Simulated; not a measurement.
# La2Pd2K2O6, r2SCAN: a self-consistent calculation at fixed positions

Program: an electronic-structure code (development build), plane waves with its own PAW datasets. The cell is a slab in vacuum. It was generated, and needn't be a real material.

## Input

Lengths are in Å, energies in eV and positions fractional. Keys for the starting density, mixing and convergence are left out.

```yaml
crystal:
  lattice:
    - [3.928337, 0.0, 0.0]
    - [-0.218759, -7.565036, 0.0]
    - [0.0, 0.0, 17.571612]
  atoms:
    - { symbol: La, position: [0.252807, 0.087076, 0.28891] }
    - { symbol: La, position: [0.253605, 0.116005, 0.070757] }
    - { symbol: Pd, position: [0.720531, 0.350042, 0.193776] }
    - { symbol: Pd, position: [0.754651, 0.904709, 0.186819] }
    - { symbol: K, position: [0.252975, 0.619388, 0.073015] }
    - { symbol: K, position: [0.221305, 0.624882, 0.296276] }
    - { symbol: O, position: [0.729101, 0.908254, 0.063982] }
    - { symbol: O, position: [0.719709, 0.349439, 0.30581] }
    - { symbol: O, position: [0.225904, 0.923198, 0.189938] }
    - { symbol: O, position: [0.264711, 0.334814, 0.186936] }
    - { symbol: O, position: [0.719501, 0.905164, 0.304109] }
    - { symbol: O, position: [0.781839, 0.315236, 0.084279] }
kpoints:
  mp_grid: { grid: [5, 3, 1], shift: [0.0, 0.0, 0.0] }
magnetization:
  spin_polarized: false
scf:
  occupations: { method: fermi_dirac }
  lower_state_search: "off"
hamiltonian:
  pseudopotentials: { kind: paw }
  xc: r2scan
basis:
  ecutwfc: 500
```

## Result

- Free energy: -33003.6011 eV per cell, -2750.3001 eV per atom (its zero depends on the PAW datasets)
- Energy extrapolated to zero smearing: -33003.5530 eV per cell
- Valence electrons: 112
- k-points at the start of the run: 8
- Spin: not polarised

Electrons near each atom are the smooth valence density's integral over a sphere (radii in Å: La 1.40, Pd 1.40, K 1.40, O 0.95). The spheres may overlap, only waves up to 11 Å⁻¹ are summed, and the values aren't ionic charges.

| Atom | Electrons |
|---|---|
| La 1 | 8.36 |
| La 2 | 8.17 |
| Pd 3 | 18.02 |
| Pd 4 | 17.76 |
| K 5 | 7.83 |
| K 6 | 7.85 |
| O 7 | 5.60 |
| O 8 | 5.60 |
| O 9 | 5.86 |
| O 10 | 5.78 |
| O 11 | 5.66 |
| O 12 | 5.68 |

Long-wave Fourier components of the smooth valence density, as its integral over the cell times exp(-iG·r), in electrons:

| h k l | d, Å | Re | Im |
|---|---|---|---|
| 0 0 1 | 17.572 | 36.5 | -88.0 |
| 0 0 2 | 8.786 | -39.8 | -38.3 |
| 0 1 0 | 7.565 | 13.1 | -9.72 |
| 0 1 1 | 6.948 | -2.88 | -13.7 |
| 0 1 -1 | 6.948 | 13.5 | 5.75 |
| 0 0 3 | 5.857 | -12.6 | 8.41 |
| 0 1 2 | 5.733 | -9.81 | -0.67 |
| 0 1 -2 | 5.733 | 2.23 | 10.1 |
| 0 1 3 | 4.631 | -0.95 | 6.95 |
| 0 1 -3 | 4.631 | -3.70 | 4.61 |
| 0 0 4 | 4.393 | 4.50 | -6.01 |
| 1 0 0 | 3.927 | -2.72 | 14.1 |
| 1 0 1 | 3.832 | 13.4 | 6.79 |
| 1 0 -1 | 3.832 | -13.7 | 1.86 |

This state isn't known to be the ground state.
